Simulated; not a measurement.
# Si2, PBE: a self-consistent calculation at fixed positions

Program: an electronic-structure code (development build), plane waves with its own PAW datasets. The cell is a crystal's, with a point defect. It was generated, and needn't be a real material.

## Input

Lengths are in Å, energies in eV and positions fractional. Keys for the starting density, mixing and convergence are left out.

```yaml
crystal:
  lattice:
    - [3.831346, -0.004219, -0.022769]
    - [-1.919327, 3.398778, 0.037687]
    - [-0.024493, 0.032671, 4.208805]
  atoms:
    - { symbol: Si, position: [0.327474, 0.667293, 0.510838] }
    - { symbol: Si, position: [0.654235, 0.323981, 0.488447] }
kpoints:
  mp_grid: { grid: [5, 5, 4], shift: [0.5, 0.5, 0.0] }
magnetization:
  spin_polarized: false
scf:
  occupations: { method: fermi_dirac }
  lower_state_search: "off"
hamiltonian:
  pseudopotentials: { kind: paw }
  xc: pbe
basis:
  ecutwfc: 420
```

## Result

- Free energy: -1270.2944 eV per cell, -635.1472 eV per atom (its zero depends on the PAW datasets)
- Energy extrapolated to zero smearing: -1270.2841 eV per cell
- Valence electrons: 8
- k-points at the start of the run: 51
- Spin: not polarised

Electrons near each atom are the smooth valence density's integral over a sphere (radii in Å: Si 1.40). The spheres may overlap, only waves up to 11 Å⁻¹ are summed, and the values aren't ionic charges.

| Atom | Electrons |
|---|---|
| Si 1 | 3.53 |
| Si 2 | 3.53 |

Long-wave Fourier components of the smooth valence density, as its integral over the cell times exp(-iG·r), in electrons:

| h k l | d, Å | Re | Im |
|---|---|---|---|
| 0 0 1 | 4.208 | -4.06 | -0.01 |
| 0 1 0 | 3.396 | -1.40 | -0.04 |
| 1 -1 0 | 3.340 | -1.43 | -0.04 |
| 1 0 0 | 3.334 | -1.45 | -0.08 |
| 0 1 1 | 2.663 | 0.65 | 0.02 |
| 1 -1 -1 | 2.639 | 0.82 | 0.02 |
| 0 1 -1 | 2.623 | 0.77 | 0.02 |
| 1 0 -1 | 2.617 | 0.66 | 0.04 |
| 1 0 1 | 2.610 | 0.80 | 0.05 |
| 1 -1 1 | 2.594 | 0.63 | 0.02 |
| 0 0 2 | 2.104 | 0.50 | 0.00 |
| 1 -2 0 | 1.951 | -0.19 | 0.00 |
| 1 1 0 | 1.948 | -0.21 | -0.02 |
| 2 -1 0 | 1.916 | -0.21 | -0.02 |

This state isn't known to be the ground state.
